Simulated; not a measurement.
# CsTeAu5Cl2, a composed functional: a self-consistent calculation at fixed positions

Program: an electronic-structure code (development build), plane waves with its own PAW datasets. The cell is a known structure type with other elements put in, then strained and with its atoms displaced. It was generated, and needn't be a real material.

## Input

Lengths are in Å, energies in eV and positions fractional. Keys for the starting density, mixing and convergence are left out.

```yaml
crystal:
  lattice:
    - [4.151872, -0.002189, -0.044054]
    - [-0.002189, 4.182295, -0.035006]
    - [-0.115443, -0.091734, 11.01263]
  atoms:
    - { symbol: Cs, position: [0.50504, 0.483011, 0.493231] }
    - { symbol: Te, position: [0.484628, 0.484348, 0.004487] }
    - { symbol: Au, position: [0.017332, 0.011159, 0.00112] }
    - { symbol: Au, position: [0.003452, 0.490409, 0.188132] }
    - { symbol: Au, position: [0.495106, 0.010231, 0.196581] }
    - { symbol: Au, position: [0.977878, 0.518307, 0.808188] }
    - { symbol: Au, position: [0.488661, 0.007456, 0.804629] }
    - { symbol: Cl, position: [0.001815, 0.99816, 0.307865] }
    - { symbol: Cl, position: [0.008031, 0.992719, 0.685277] }
kpoints:
  mp_grid: { grid: [3, 3, 1], shift: [0, 0, 0] }
magnetization:
  spin_polarized: false
scf:
  occupations: { method: fermi_dirac }
hamiltonian:
  pseudopotentials: { kind: paw }
  xc:
    exchange: pbe
    correlation: pbe
    exx: { coeff: 0.315, omega: 0.165 }
basis:
  ecutwfc: 420
```

## Result

The hybrid ran on the mesh above. Its free energy and density were then corrected to a 4×4×2 mesh, by adding the change that a PBE run showed between the two meshes.

- Free energy: -80586.3897 eV per cell, -8954.0433 eV per atom (its zero depends on the PAW datasets)
- Valence electrons: 134
- k-points at the start of the run: 5
- Spin: not polarised

Electrons near each atom are the smooth valence density's integral over a sphere (radii in Å: Cs 1.40, Te 1.40, Au 1.40, Cl 1.28). The spheres may overlap, only waves up to 11 Å⁻¹ are summed, and the values aren't ionic charges.

| Atom | Electrons |
|---|---|
| Cs 1 | 6.69 |
| Te 2 | 14.16 |
| Au 3 | 17.91 |
| Au 4 | 17.99 |
| Au 5 | 18.01 |
| Au 6 | 17.94 |
| Au 7 | 17.96 |
| Cl 8 | 6.49 |
| Cl 9 | 6.45 |

Long-wave Fourier components of the smooth valence density, as its integral over the cell times exp(-iG·r), in electrons:

| h k l | d, Å | Re | Im |
|---|---|---|---|
| 0 0 1 | 11.010 | 46.1 | -0.89 |
| 0 0 2 | 5.505 | -21.5 | -1.15 |
| 0 1 0 | 4.182 | 7.87 | -3.26 |
| 1 0 0 | 4.151 | 7.60 | -2.63 |
| 0 1 -1 | 3.931 | 5.57 | -2.24 |
| 1 0 -1 | 3.912 | 6.18 | -2.94 |
| 0 1 1 | 3.888 | 0.04 | -1.73 |
| 1 0 1 | 3.857 | 3.19 | -2.14 |
| 0 0 3 | 3.670 | -19.4 | -1.81 |
| 0 1 -2 | 3.357 | -6.32 | -2.35 |
| 1 0 -2 | 3.349 | -4.03 | -1.40 |
| 0 1 2 | 3.304 | -9.28 | -1.37 |
| 1 0 2 | 3.281 | -6.30 | -2.98 |
| 1 -1 0 | 2.948 | -15.3 | -5.71 |

This state isn't known to be the ground state.
